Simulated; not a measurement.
# NaSb2W2, r2SCANh: a self-consistent calculation at fixed positions

Program: an electronic-structure code (development build), plane waves with its own PAW datasets. The cell is a known structure type with other elements put in, at an estimated volume. It was generated, and needn't be a real material.

## Input

Lengths are in Å, energies in eV and positions fractional. Keys for the starting density, mixing and convergence are left out.

```yaml
crystal:
  lattice:
    - [3.90753851, 0.0, 0.0]
    - [-1.95376925, 3.38403001, 0.0]
    - [-1.95376925, 1.12800702, 8.96769363]
  atoms:
    - { symbol: Na, position: [0.0, 0.0, 0.0], spin: 0.0 }
    - { symbol: Sb, position: [0.2103, 0.7897, 0.6309], spin: 0.0 }
    - { symbol: Sb, position: [0.7897, 0.2103, 0.3691], spin: 0.0 }
    - { symbol: W, position: [0.4074, 0.5926, 0.2222], spin: 1.0 }
    - { symbol: W, position: [0.5926, 0.4074, 0.7778], spin: -1.0 }
kpoints:
  mp_grid: { grid: [3, 3, 1], shift: [0, 0, 0] }
magnetization:
  spin_polarized: true
scf:
  occupations: { method: fermi_dirac }
hamiltonian:
  pseudopotentials: { kind: paw }
  xc: r2scanh
basis:
  ecutwfc: 500
```

## Result

The hybrid ran on the mesh above. Its free energy and density were then corrected to a 5×5×2 mesh, by adding the change that an r2SCAN run showed between the two meshes.

- Free energy: -35269.8378 eV per cell, -7053.9676 eV per atom (its zero depends on the PAW datasets)
- Valence electrons: 67
- k-points at the start of the run: 4
- Spin: collinear
- Total spin moment of the cell: about -0.3 μB

Electrons near each atom are the smooth valence density's integral over a sphere (radii in Å: Na 1.40, Sb 1.40, W 1.40). The spheres may overlap, only waves up to 11 Å⁻¹ are summed, and the values aren't ionic charges. The spin moments are the program's own, from other spheres that don't overlap.

| Atom | Electrons | Spin moment, μB |
|---|---|---|
| Na 1 | 8.47 | -0.01 |
| Sb 2 | 13.39 | 0.09 |
| Sb 3 | 13.39 | -0.08 |
| W 4 | 12.33 | 1.45 |
| W 5 | 12.34 | -1.63 |

Long-wave Fourier components of the smooth valence density, as its integral over the cell times exp(-iG·r), in electrons:

| h k l | d, Å | Re | Im |
|---|---|---|---|
| 0 0 1 | 8.968 | -5.96 | -0.02 |
| 0 0 2 | 4.484 | -13.5 | -0.01 |
| 0 1 0 | 3.358 | -2.03 | 0.01 |
| 1 0 0 | 3.358 | -2.03 | -0.01 |
| 1 -1 -1 | 3.358 | -2.03 | 0.02 |
| 0 1 1 | 3.282 | -3.45 | -0.02 |
| 1 0 -1 | 3.282 | -3.45 | 0.02 |
| 1 -1 0 | 3.282 | -3.44 | -0.01 |
| 0 1 -1 | 3.023 | 6.36 | 0.02 |
| 1 0 1 | 3.023 | 6.36 | -0.02 |
| 1 -1 -2 | 3.023 | 6.36 | 0.03 |
| 0 0 3 | 2.989 | 13.5 | 0.01 |
| 0 1 2 | 2.865 | 36.0 | -0.01 |
| 1 0 -2 | 2.865 | 36.0 | 0.01 |

This state isn't known to be the ground state.
